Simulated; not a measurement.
# Ti2As2Te2, PBE: a self-consistent calculation at fixed positions

Program: an electronic-structure code (development build), plane waves with its own PAW datasets. The cell is strained, with displaced atoms. It was generated, and needn't be a real material.

## Input

Lengths are in Å, energies in eV and positions fractional. Keys for the starting density, mixing and convergence are left out.

```yaml
crystal:
  lattice:
    - [0.051118, 5.176901, 0.01343]
    - [3.498395, 0.034796, 0.14365]
    - [1.517568, 2.589481, -6.66569]
  atoms:
    - { symbol: Ti, position: [0.137967, 0.638945, 0.752358] }
    - { symbol: Ti, position: [0.879176, 0.362837, 0.242895] }
    - { symbol: As, position: [0.234852, 0.991997, 0.015034] }
    - { symbol: As, position: [0.730017, 0.99566, 0.004211] }
    - { symbol: Te, position: [0.301534, 0.295673, 0.413336] }
    - { symbol: Te, position: [0.709093, 0.708878, 0.580504] }
kpoints:
  mp_grid: { grid: [4, 5, 3], shift: [0.0, 0.5, 0.0] }
magnetization:
  spin_polarized: false
scf:
  occupations: { method: fermi_dirac }
  lower_state_search: "off"
hamiltonian:
  pseudopotentials: { kind: paw }
  xc: pbe
basis:
  ecutwfc: 420
```

## Result

- Free energy: -28675.0734 eV per cell, -4779.1789 eV per atom (its zero depends on the PAW datasets)
- Energy extrapolated to zero smearing: -28675.0439 eV per cell
- Valence electrons: 86
- k-points at the start of the run: 31
- Spin: not polarised

Electrons near each atom are the smooth valence density's integral over a sphere (radii in Å: Ti 1.40, As 1.40, Te 1.40). The spheres may overlap, only waves up to 11 Å⁻¹ are summed, and the values aren't ionic charges.

| Atom | Electrons |
|---|---|
| Ti 1 | 10.86 |
| Ti 2 | 10.97 |
| As 3 | 14.19 |
| As 4 | 14.10 |
| Te 5 | 14.19 |
| Te 6 | 14.19 |

Long-wave Fourier components of the smooth valence density, as its integral over the cell times exp(-iG·r), in electrons:

| h k l | d, Å | Re | Im |
|---|---|---|---|
| 0 0 1 | 6.728 | 3.46 | -2.12 |
| 1 0 0 | 4.837 | 5.61 | -0.50 |
| 1 0 1 | 4.825 | 7.25 | -0.55 |
| 0 1 0 | 3.445 | 5.74 | 0.98 |
| 1 0 -1 | 3.396 | 4.26 | 0.08 |
| 1 0 2 | 3.383 | 2.24 | 0.31 |
| 0 0 2 | 3.364 | 15.7 | -2.68 |
| 0 1 1 | 3.315 | 3.96 | -0.59 |
| 1 1 1 | 2.920 | 3.51 | 0.04 |
| 1 -1 0 | 2.868 | 3.56 | 0.30 |
| 0 1 -1 | 2.866 | 42.7 | 1.25 |
| 1 1 0 | 2.748 | -13.1 | 0.58 |
| 1 -1 1 | 2.700 | -15.6 | -0.03 |
| 0 1 2 | 2.655 | 37.7 | -1.00 |

This state isn't known to be the ground state.
